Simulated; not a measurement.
# NaMnLa2F11, r2SCAN: a self-consistent calculation at fixed positions

Program: an electronic-structure code (development build), plane waves with its own PAW datasets. The cell is a known structure type with other elements put in, at an estimated volume. It was generated, and needn't be a real material.

## Input

Lengths are in Å, energies in eV and positions fractional. Keys for the starting density, mixing and convergence are left out.

```yaml
crystal:
  lattice:
    - [4.871357, 3.614439, 0.0]
    - [4.871357, -3.614439, 0.0]
    - [3.662443, 0.0, -7.436515]
  atoms:
    - { symbol: Na, position: [0.0, 0.0, 0.0] }
    - { symbol: Mn, position: [0.0, 0.0, 0.5] }
    - { symbol: La, position: [0.50168, 0.50168, 0.76714] }
    - { symbol: La, position: [0.49832, 0.49832, 0.23286] }
    - { symbol: F, position: [0.5, 0.5, 0.5] }
    - { symbol: F, position: [0.331, 0.669, 0.0] }
    - { symbol: F, position: [0.669, 0.331, 0.0] }
    - { symbol: F, position: [0.2537, 0.2537, 0.3511] }
    - { symbol: F, position: [0.7463, 0.7463, 0.6489] }
    - { symbol: F, position: [0.2652, 0.2652, 0.8918] }
    - { symbol: F, position: [0.7348, 0.7348, 0.1082] }
    - { symbol: F, position: [0.222, 0.8012, 0.6926] }
    - { symbol: F, position: [0.1988, 0.778, 0.3074] }
    - { symbol: F, position: [0.778, 0.1988, 0.3074] }
    - { symbol: F, position: [0.8012, 0.222, 0.6926] }
kpoints:
  mp_grid: { grid: [3, 3, 3], shift: [0.0, 0.0, 0.0] }
magnetization:
  spin_polarized: false
scf:
  occupations: { method: fermi_dirac }
  lower_state_search: "off"
hamiltonian:
  pseudopotentials: { kind: paw }
  xc: r2scan
basis:
  ecutwfc: 500
```

## Result

- Free energy: -26839.7781 eV per cell, -1789.3185 eV per atom (its zero depends on the PAW datasets)
- Energy extrapolated to zero smearing: -26839.5122 eV per cell
- Valence electrons: 123
- k-points at the start of the run: 10
- Spin: not polarised

Electrons near each atom are the smooth valence density's integral over a sphere (radii in Å: Na 1.40, Mn 1.40, La 1.40, F 0.96). The spheres may overlap, only waves up to 11 Å⁻¹ are summed, and the values aren't ionic charges.

| Atom | Electrons |
|---|---|
| Na 1 | 8.21 |
| Mn 2 | 13.51 |
| La 3 | 8.63 |
| La 4 | 8.63 |
| F 5 | 6.77 |
| F 6 | 6.76 |
| F 7 | 6.76 |
| F 8 | 6.70 |
| F 9 | 6.70 |
| F 10 | 6.74 |
| F 11 | 6.74 |
| F 12 | 6.69 |
| F 13 | 6.69 |
| F 14 | 6.69 |
| F 15 | 6.69 |

Long-wave Fourier components of the smooth valence density, as its integral over the cell times exp(-iG·r), in electrons:

| h k l | d, Å | Re | Im |
|---|---|---|---|
| 0 0 1 | 7.436 | -3.53 | 0.00 |
| 0 1 0 | 5.571 | -2.94 | 0.00 |
| 1 0 0 | 5.571 | -2.94 | 0.00 |
| 0 1 1 | 5.219 | -11.2 | 0.00 |
| 1 0 1 | 5.219 | -11.2 | 0.00 |
| 1 1 1 | 4.808 | -5.22 | 0.00 |
| 1 1 0 | 4.370 | 51.1 | 0.00 |
| 1 0 -1 | 3.956 | -6.32 | 0.00 |
| 0 1 -1 | 3.956 | -6.32 | 0.00 |
| 1 1 2 | 3.771 | 3.89 | 0.00 |
| 0 0 2 | 3.718 | 6.81 | 0.00 |
| 1 -1 0 | 3.614 | 31.4 | 0.00 |
| 0 1 2 | 3.595 | 34.7 | 0.00 |
| 1 0 2 | 3.595 | 34.7 | 0.00 |

This state isn't known to be the ground state.
